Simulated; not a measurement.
# Ta2Er2O7, PBE: a self-consistent calculation at fixed positions

Program: an electronic-structure code (development build), plane waves with its own PAW datasets. The cell is a crystal's, with a point defect. It was generated, and needn't be a real material.

## Input

Lengths are in Å, energies in eV and positions fractional. Keys for the starting density, mixing and convergence are left out.

```yaml
crystal:
  lattice:
    - [5.489717, -0.019277, -0.029155]
    - [-0.019835, 5.531153, 0.017646]
    - [-0.621926, 0.018525, 4.982233]
  atoms:
    - { symbol: Ta, position: [0.237383, 0.313678, 0.988202] }
    - { symbol: Ta, position: [0.752449, 0.695206, 0.994056] }
    - { symbol: Er, position: [0.252828, 0.767394, 0.505799] }
    - { symbol: Er, position: [0.76207, 0.227288, 0.509898] }
    - { symbol: O, position: [0.517547, 0.432648, 0.282724] }
    - { symbol: O, position: [0.997623, 0.433063, 0.719714] }
    - { symbol: O, position: [0.985962, 0.570429, 0.29095] }
    - { symbol: O, position: [0.108229, 0.067578, 0.272485] }
    - { symbol: O, position: [0.372972, 0.086158, 0.765913] }
    - { symbol: O, position: [0.912443, 0.909481, 0.727274] }
    - { symbol: O, position: [0.602674, 0.896064, 0.248267] }
kpoints:
  mp_grid: { grid: [4, 3, 4], shift: [0.5, 0.0, 0.5] }
magnetization:
  spin_polarized: false
scf:
  occupations: { method: fermi_dirac }
  lower_state_search: "off"
hamiltonian:
  pseudopotentials: { kind: paw }
  xc: pbe
total_charge: 1
basis:
  ecutwfc: 420
```

## Result

- Free energy: -48028.5477 eV per cell, -4366.2316 eV per atom (its zero depends on the PAW datasets)
- Energy extrapolated to zero smearing: -48027.9398 eV per cell
- Valence electrons: 111
- k-points at the start of the run: 24
- Spin: not polarised

Electrons near each atom are the smooth valence density's integral over a sphere (radii in Å: Ta 1.40, Er 1.40, O 0.95). The spheres may overlap, only waves up to 11 Å⁻¹ are summed, and the values aren't ionic charges.

| Atom | Electrons |
|---|---|
| Ta 1 | 11.43 |
| Ta 2 | 11.15 |
| Er 3 | 20.15 |
| Er 4 | 20.42 |
| O 5 | 5.69 |
| O 6 | 5.85 |
| O 7 | 5.73 |
| O 8 | 5.60 |
| O 9 | 5.66 |
| O 10 | 5.64 |
| O 11 | 5.62 |

Long-wave Fourier components of the smooth valence density, as its integral over the cell times exp(-iG·r), in electrons:

| h k l | d, Å | Re | Im |
|---|---|---|---|
| 0 1 0 | 5.531 | 1.41 | -0.68 |
| 1 0 0 | 5.444 | 8.36 | -0.08 |
| 0 0 1 | 4.979 | -22.0 | -2.56 |
| 1 0 -1 | 3.936 | -4.76 | -6.61 |
| 1 -1 0 | 3.892 | -15.0 | -1.67 |
| 1 1 0 | 3.868 | 7.57 | -1.11 |
| 0 1 1 | 3.712 | -3.82 | 4.26 |
| 0 1 -1 | 3.689 | -11.2 | -4.15 |
| 1 0 1 | 3.458 | -1.28 | 5.48 |
| 1 -1 -1 | 3.221 | 40.7 | 4.08 |
| 1 1 -1 | 3.192 | -40.6 | 3.77 |
| 1 1 1 | 2.933 | -42.5 | -2.78 |
| 1 -1 1 | 2.932 | 40.2 | -5.14 |
| 0 2 0 | 2.765 | -19.1 | 3.66 |

This state isn't known to be the ground state.
